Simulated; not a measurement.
# Sb6S4, r2SCAN: a self-consistent calculation at fixed positions

Program: an electronic-structure code (development build), plane waves with its own PAW datasets. The cell is a known structure type with other elements put in, then strained and with its atoms displaced. It was generated, and needn't be a real material.

## Input

Lengths are in Å, energies in eV and positions fractional. Keys for the starting density, mixing and convergence are left out.

```yaml
crystal:
  lattice:
    - [0.016787, 4.097077, -0.021947]
    - [5.601436, -2.025748, -0.006995]
    - [-0.003063, 2.110961, -11.440919]
  atoms:
    - { symbol: Sb, position: [0.014233, 0.770266, 0.830209] }
    - { symbol: Sb, position: [0.102672, 0.305583, 0.203208] }
    - { symbol: Sb, position: [0.814564, 0.290441, 0.604085] }
    - { symbol: Sb, position: [0.1828, 0.782925, 0.403346] }
    - { symbol: Sb, position: [0.344888, 0.761212, 0.017907] }
    - { symbol: Sb, position: [0.552856, 0.235698, 0.008487] }
    - { symbol: S, position: [0.243477, 0.21945, 0.779886] }
    - { symbol: S, position: [0.777545, 0.850372, 0.238316] }
    - { symbol: S, position: [0.599123, 0.748552, 0.595426] }
    - { symbol: S, position: [0.440431, 0.233347, 0.414115] }
kpoints:
  mp_grid: { grid: [5, 3, 2], shift: [0.5, 0.5, 0.5] }
magnetization:
  spin_polarized: false
scf:
  occupations: { method: fermi_dirac, width: 0.0293 }
  lower_state_search: "off"
hamiltonian:
  pseudopotentials: { kind: paw }
  xc: r2scan
total_charge: -1
basis:
  ecutwfc: 500
```

## Result

- Free energy: -42608.7403 eV per cell, -4260.8740 eV per atom (its zero depends on the PAW datasets)
- Energy extrapolated to zero smearing: -42608.7362 eV per cell
- Valence electrons: 115
- k-points at the start of the run: 15
- Spin: not polarised

Electrons near each atom are the smooth valence density's integral over a sphere (radii in Å: Sb 1.40, S 1.32). The spheres may overlap, only waves up to 11 Å⁻¹ are summed, and the values aren't ionic charges.

| Atom | Electrons |
|---|---|
| Sb 1 | 13.02 |
| Sb 2 | 13.02 |
| Sb 3 | 12.79 |
| Sb 4 | 12.88 |
| Sb 5 | 13.17 |
| Sb 6 | 13.16 |
| S 7 | 5.23 |
| S 8 | 5.27 |
| S 9 | 5.14 |
| S 10 | 5.25 |

Long-wave Fourier components of the smooth valence density, as its integral over the cell times exp(-iG·r), in electrons:

| h k l | d, Å | Re | Im |
|---|---|---|---|
| 0 0 1 | 11.429 | 8.43 | -2.78 |
| 0 0 2 | 5.715 | 10.1 | -0.12 |
| 0 1 0 | 5.610 | 2.85 | 0.03 |
| 0 1 1 | 5.040 | -1.98 | 1.37 |
| 0 1 -1 | 5.032 | 5.58 | 1.71 |
| 0 1 2 | 4.008 | -23.0 | 11.4 |
| 0 1 -2 | 3.999 | 25.9 | -4.33 |
| 1 0 1 | 3.811 | -21.7 | -6.30 |
| 0 0 3 | 3.810 | 6.59 | 0.83 |
| 1 0 0 | 3.798 | 5.82 | -11.6 |
| 1 -1 1 | 3.791 | 14.1 | -3.87 |
| 1 -1 0 | 3.779 | -18.7 | -8.71 |
| 1 0 2 | 3.458 | -9.63 | 5.69 |
| 1 -1 2 | 3.441 | 1.12 | -7.03 |

This state isn't known to be the ground state.
